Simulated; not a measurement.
# La4Al4O12, r2SCAN: a self-consistent calculation at fixed positions

Program: an electronic-structure code (development build), plane waves with its own PAW datasets. The cell is a slab in vacuum. It was generated, and needn't be a real material.

## Input

Lengths are in Å, energies in eV and positions fractional. Keys for the starting density, mixing and convergence are left out.

```yaml
crystal:
  lattice:
    - [5.387736, 0.0, 0.0]
    - [2.695055, -4.675686, 0.0]
    - [0.0, 0.0, 25.28808995]
  atoms:
    - { symbol: La, position: [0.429384, 0.483281, 0.43236866] }
    - { symbol: La, position: [0.764761, 0.776716, 0.60849636] }
    - { symbol: La, position: [0.807047, 0.825001, 0.35495066] }
    - { symbol: La, position: [0.131629, 0.098482, 0.52486598] }
    - { symbol: Al, position: [0.127542, 0.12414, 0.39143311] }
    - { symbol: Al, position: [0.465609, 0.471564, 0.56530621] }
    - { symbol: Al, position: [0.752548, 0.818552, 0.47815806] }
    - { symbol: Al, position: [0.150817, 0.119132, 0.65900176] }
    - { symbol: O, position: [0.935942, 0.962512, 0.44016159] }
    - { symbol: O, position: [0.234654, 0.365584, 0.60747125] }
    - { symbol: O, position: [0.777592, 0.303986, 0.35214463] }
    - { symbol: O, position: [0.115757, 0.656079, 0.52584621] }
    - { symbol: O, position: [0.274154, 0.770488, 0.34099824] }
    - { symbol: O, position: [0.612374, 0.103028, 0.52601132] }
    - { symbol: O, position: [0.371975, 0.296372, 0.34829345] }
    - { symbol: O, position: [0.618171, 0.571802, 0.52701318] }
    - { symbol: O, position: [0.466754, 0.965205, 0.43296096] }
    - { symbol: O, position: [0.779128, 0.232806, 0.6233152] }
    - { symbol: O, position: [0.932164, 0.461779, 0.42762381] }
    - { symbol: O, position: [0.285701, 0.804066, 0.61072772] }
kpoints:
  mp_grid: { grid: [4, 4, 1], shift: [0.0, 0.5, 0.0] }
magnetization:
  spin_polarized: false
scf:
  occupations: { method: fermi_dirac }
hamiltonian:
  pseudopotentials: { kind: paw }
  xc: r2scan
basis:
  ecutwfc: 500
```

## Result

- Free energy: -34068.2192 eV per cell, -1703.4110 eV per atom (its zero depends on the PAW datasets)
- Energy extrapolated to zero smearing: -34068.0989 eV per cell
- Valence electrons: 128
- k-points at the start of the run: 8
- Spin: not polarised

Electrons near each atom are the smooth valence density's integral over a sphere (radii in Å: La 1.40, Al 1.40, O 0.95). The spheres may overlap, only waves up to 11 Å⁻¹ are summed, and the values aren't ionic charges.

| Atom | Electrons |
|---|---|
| La 1 | 8.18 |
| La 2 | 8.17 |
| La 3 | 8.19 |
| La 4 | 8.15 |
| Al 5 | 3.30 |
| Al 6 | 4.72 |
| Al 7 | 3.96 |
| Al 8 | 2.34 |
| O 9 | 5.85 |
| O 10 | 5.74 |
| O 11 | 5.61 |
| O 12 | 5.79 |
| O 13 | 5.54 |
| O 14 | 5.84 |
| O 15 | 5.53 |
| O 16 | 5.94 |
| O 17 | 5.88 |
| O 18 | 5.68 |
| O 19 | 5.80 |
| O 20 | 5.78 |

Long-wave Fourier components of the smooth valence density, as its integral over the cell times exp(-iG·r), in electrons:

| h k l | d, Å | Re | Im |
|---|---|---|---|
| 0 0 1 | 25.288 | -103 | -10.4 |
| 0 0 2 | 12.644 | 45.0 | 9.96 |
| 0 0 3 | 8.429 | 7.79 | 1.34 |
| 0 0 4 | 6.322 | -28.3 | -12.1 |
| 0 0 5 | 5.058 | 17.6 | 11.1 |
| 0 1 0 | 4.676 | 1.96 | 2.41 |
| 1 1 0 | 4.669 | 5.33 | 5.66 |
| 1 0 0 | 4.668 | -0.99 | 1.45 |
| 0 1 1 | 4.598 | -1.15 | -1.80 |
| 0 1 -1 | 4.598 | -1.85 | -3.01 |
| 1 1 1 | 4.591 | 0.35 | -5.92 |
| 1 1 -1 | 4.591 | -7.49 | -2.41 |
| 1 0 1 | 4.590 | 2.09 | 0.67 |
| 1 0 -1 | 4.590 | -0.51 | -3.18 |

This state isn't known to be the ground state.
